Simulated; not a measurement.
# Ge3Rh3Er3, a composed functional: a self-consistent calculation at fixed positions

Program: an electronic-structure code (development build), plane waves with its own PAW datasets. The cell is a known structure type with other elements put in, then strained and with its atoms displaced. It was generated, and needn't be a real material.

## Input

Lengths are in Å, energies in eV and positions fractional. Keys for the starting density, mixing and convergence are left out.

```yaml
crystal:
  lattice:
    - [7.221231, -0.057552, 0.258319]
    - [-3.660457, 6.590389, -0.19002]
    - [0.12762, -0.034719, 3.501381]
  atoms:
    - { symbol: Ge, position: [0.258049, 0.00158, 0.522783] }
    - { symbol: Ge, position: [0.734965, 0.735264, 0.503928] }
    - { symbol: Ge, position: [0.999772, 0.264861, 0.516047] }
    - { symbol: Rh, position: [0.665247, 0.338294, 0.497142] }
    - { symbol: Rh, position: [0.34071, 0.663414, 0.503734] }
    - { symbol: Er, position: [0.581319, 0.9845, 0.999478] }
    - { symbol: Er, position: [0.393186, 0.392722, 0.015334] }
    - { symbol: Er, position: [0.010363, 0.589925, 0.010457] }
    - { symbol: Rh, position: [0.030491, 0.015847, 0.980487] }
kpoints:
  mp_grid: { grid: [3, 3, 5], shift: [0.5, 0.0, 0.5] }
magnetization:
  spin_polarized: false
scf:
  occupations: { method: fermi_dirac, width: 0.0114 }
  lower_state_search: standard
hamiltonian:
  pseudopotentials: { kind: paw }
  xc: { exchange: r2scan, correlation: pbesol }
basis:
  ecutwfc: 500
```

## Result

- Free energy: -68523.9107 eV per cell, -7613.7679 eV per atom (its zero depends on the PAW datasets)
- Energy extrapolated to zero smearing: -68523.8898 eV per cell
- Valence electrons: 159
- k-points at the start of the run: 23
- Spin: not polarised

Electrons near each atom are the smooth valence density's integral over a sphere (radii in Å: Ge 1.40, Rh 1.40, Er 1.40). The spheres may overlap, only waves up to 11 Å⁻¹ are summed, and the values aren't ionic charges.

| Atom | Electrons |
|---|---|
| Ge 1 | 13.27 |
| Ge 2 | 12.97 |
| Ge 3 | 13.04 |
| Rh 4 | 16.37 |
| Rh 5 | 16.48 |
| Er 6 | 20.08 |
| Er 7 | 20.18 |
| Er 8 | 20.13 |
| Rh 9 | 16.51 |

Long-wave Fourier components of the smooth valence density, as its integral over the cell times exp(-iG·r), in electrons:

| h k l | d, Å | Re | Im |
|---|---|---|---|
| 0 1 0 | 6.560 | -2.88 | -1.41 |
| 1 -1 0 | 6.356 | -1.41 | 0.51 |
| 1 0 0 | 6.278 | -3.10 | -6.51 |
| 1 -2 0 | 3.763 | 8.41 | 11.7 |
| 1 1 0 | 3.715 | 0.21 | 4.44 |
| 2 -1 0 | 3.603 | 3.44 | -13.4 |
| 0 0 1 | 3.494 | 3.97 | 1.87 |
| 0 2 0 | 3.280 | 15.9 | 1.70 |
| 2 -2 0 | 3.178 | 16.3 | -4.33 |
| 1 -1 1 | 3.160 | 1.84 | 0.98 |
| 2 0 0 | 3.139 | 16.5 | -4.80 |
| 1 0 1 | 3.126 | 5.22 | -3.02 |
| 0 1 -1 | 3.108 | 5.20 | -5.61 |
| 0 1 1 | 3.061 | 5.37 | 3.62 |

This state isn't known to be the ground state.
